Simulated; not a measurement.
# PbSc, PBE: a self-consistent calculation at fixed positions

Program: an electronic-structure code (development build), plane waves with its own PAW datasets. The cell is a known structure type with other elements put in, at an estimated volume, with no exact symmetry. It was generated, and needn't be a real material.

## Input

Lengths are in Å, energies in eV and positions fractional. Keys for the starting density, mixing and convergence are left out.

```yaml
crystal:
  lattice:
    - [3.5268424, 0.01379277, 0.01973461]
    - [0.01379277, 3.82964472, 0.04345108]
    - [0.01973461, 0.04345108, 3.62599149]
  atoms:
    - { symbol: Pb, position: [0.072535, 0.898383, 0.041889] }
    - { symbol: Sc, position: [0.502489, 0.432647, 0.511283] }
kpoints:
  mp_grid: { grid: [5, 5, 5], shift: [0.5, 0.0, 0.0] }
magnetization:
  spin_polarized: false
scf:
  occupations: { method: gaussian, width: 0.0649 }
  lower_state_search: "off"
hamiltonian:
  pseudopotentials: { kind: paw }
  xc: pbe
basis:
  ecutwfc: 420
```

## Result

- Free energy: -14042.6336 eV per cell, -7021.3168 eV per atom (its zero depends on the PAW datasets)
- Energy extrapolated to zero smearing: -14042.6311 eV per cell
- Valence electrons: 25
- k-points at the start of the run: 63
- Spin: not polarised

Electrons near each atom are the smooth valence density's integral over a sphere (radii in Å: Pb 1.40, Sc 1.40). The spheres may overlap, only waves up to 11 Å⁻¹ are summed, and the values aren't ionic charges.

| Atom | Electrons |
|---|---|
| Pb 1 | 12.19 |
| Sc 2 | 9.48 |

Long-wave Fourier components of the smooth valence density, as its integral over the cell times exp(-iG·r), in electrons:

| h k l | d, Å | Re | Im |
|---|---|---|---|
| 0 1 0 | 3.829 | 0.60 | 2.47 |
| 0 0 1 | 3.625 | 1.38 | -1.83 |
| 1 0 0 | 3.527 | 0.75 | -3.78 |
| 0 1 1 | 2.663 | 11.4 | 4.35 |
| 1 1 0 | 2.603 | 11.3 | 3.34 |
| 0 1 -1 | 2.602 | 8.78 | 7.56 |
| 1 -1 0 | 2.584 | 7.83 | -7.87 |
| 1 0 1 | 2.542 | 9.99 | -4.50 |
| 1 0 -1 | 2.514 | 11.3 | -0.86 |
| 1 1 1 | 2.139 | 0.48 | -1.86 |
| 1 -1 -1 | 2.112 | -1.00 | -1.82 |
| 1 -1 1 | 2.097 | -2.86 | -2.29 |
| 1 1 -1 | 2.091 | 0.22 | -0.05 |
| 0 2 0 | 1.914 | 3.70 | 6.62 |

This state isn't known to be the ground state.
